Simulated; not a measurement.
# Ca16In8, r2SCAN: a self-consistent calculation at fixed positions

Program: an electronic-structure code (development build), plane waves with its own PAW datasets. The cell is a slab in vacuum. It was generated, and needn't be a real material.

## Input

Lengths are in Å, energies in eV and positions fractional. Keys for the starting density, mixing and convergence are left out.

```yaml
crystal:
  lattice:
    - [5.382926, 0.0, 0.0]
    - [0.361796, -6.997174, 0.0]
    - [0.0, 0.0, 36.35989821]
  atoms:
    - { symbol: Ca, position: [0.316722, 0.085094, 0.48618177] }
    - { symbol: Ca, position: [0.308647, 0.166557, 0.76622597] }
    - { symbol: Ca, position: [0.787971, 0.476172, 0.35220559] }
    - { symbol: Ca, position: [0.762491, 0.542145, 0.62653328] }
    - { symbol: Ca, position: [0.268569, 0.549867, 0.23377403] }
    - { symbol: Ca, position: [0.274353, 0.572985, 0.50605636] }
    - { symbol: Ca, position: [0.765865, 0.983631, 0.37316324] }
    - { symbol: Ca, position: [0.817718, 0.059854, 0.6537842] }
    - { symbol: In, position: [0.244055, 0.249208, 0.39550745] }
    - { symbol: In, position: [0.320119, 0.339875, 0.67103511] }
    - { symbol: In, position: [0.731864, 0.27273, 0.26454047] }
    - { symbol: In, position: [0.840893, 0.323697, 0.53663313] }
    - { symbol: In, position: [0.240539, 0.743179, 0.32962061] }
    - { symbol: In, position: [0.346852, 0.798879, 0.59536737] }
    - { symbol: In, position: [0.765796, 0.836514, 0.45606487] }
    - { symbol: In, position: [0.85106, 0.896767, 0.73856629] }
    - { symbol: Ca, position: [0.258725, 0.178792, 0.3037965] }
    - { symbol: Ca, position: [0.305117, 0.26187, 0.59036776] }
    - { symbol: Ca, position: [0.799544, 0.387653, 0.45002708] }
    - { symbol: Ca, position: [0.799188, 0.451785, 0.72789972] }
    - { symbol: Ca, position: [0.233403, 0.736155, 0.41156304] }
    - { symbol: Ca, position: [0.353663, 0.790461, 0.68872034] }
    - { symbol: Ca, position: [0.722086, 0.812268, 0.27975686] }
    - { symbol: Ca, position: [0.767134, 0.890022, 0.54921423] }
kpoints:
  mp_grid: { grid: [4, 3, 1], shift: [0.0, 0.0, 0.0] }
magnetization:
  spin_polarized: false
scf:
  occupations: { method: fermi_dirac, width: 0.0181 }
  lower_state_search: "off"
hamiltonian:
  pseudopotentials: { kind: paw }
  xc: r2scan
efield:
  axis: 3
  dipole_correction: true
basis:
  ecutwfc: 500
```

## Result

- Free energy: -74046.7590 eV per cell, -3085.2816 eV per atom (its zero depends on the PAW datasets)
- Energy extrapolated to zero smearing: -74046.7494 eV per cell
- Valence electrons: 264
- k-points at the start of the run: 7
- Spin: not polarised

Electrons near each atom are the smooth valence density's integral over a sphere (radii in Å: Ca 1.40, In 1.40). The spheres may overlap, only waves up to 11 Å⁻¹ are summed, and the values aren't ionic charges.

| Atom | Electrons |
|---|---|
| Ca 1 | 8.37 |
| Ca 2 | 8.28 |
| Ca 3 | 8.38 |
| Ca 4 | 8.40 |
| Ca 5 | 8.28 |
| Ca 6 | 8.36 |
| Ca 7 | 8.40 |
| Ca 8 | 8.36 |
| In 9 | 11.47 |
| In 10 | 11.52 |
| In 11 | 11.46 |
| In 12 | 11.50 |
| In 13 | 11.53 |
| In 14 | 11.51 |
| In 15 | 11.54 |
| In 16 | 11.44 |
| Ca 17 | 8.40 |
| Ca 18 | 8.41 |
| Ca 19 | 8.40 |
| Ca 20 | 8.33 |
| Ca 21 | 8.45 |
| Ca 22 | 8.38 |
| Ca 23 | 8.37 |
| Ca 24 | 8.40 |

Long-wave Fourier components of the smooth valence density, as its integral over the cell times exp(-iG·r), in electrons:

| h k l | d, Å | Re | Im |
|---|---|---|---|
| 0 0 1 | 36.360 | -150 | -1.44 |
| 0 0 2 | 18.180 | -24.1 | 3.39 |
| 0 0 3 | 12.120 | 45.0 | -2.85 |
| 0 0 4 | 9.090 | 19.1 | 0.03 |
| 0 0 5 | 7.272 | -17.4 | 0.21 |
| 0 1 0 | 6.997 | 0.66 | -4.47 |
| 0 1 1 | 6.871 | 1.86 | 7.96 |
| 0 1 -1 | 6.871 | -3.92 | -9.79 |
| 0 1 2 | 6.530 | -2.18 | 11.7 |
| 0 1 -2 | 6.530 | 3.26 | -2.81 |
| 0 0 6 | 6.060 | -19.2 | 1.82 |
| 0 1 3 | 6.060 | 4.05 | -10.2 |
| 0 1 -3 | 6.060 | -3.38 | 16.4 |
| 0 1 4 | 5.545 | -1.29 | -13.0 |

This state isn't known to be the ground state.
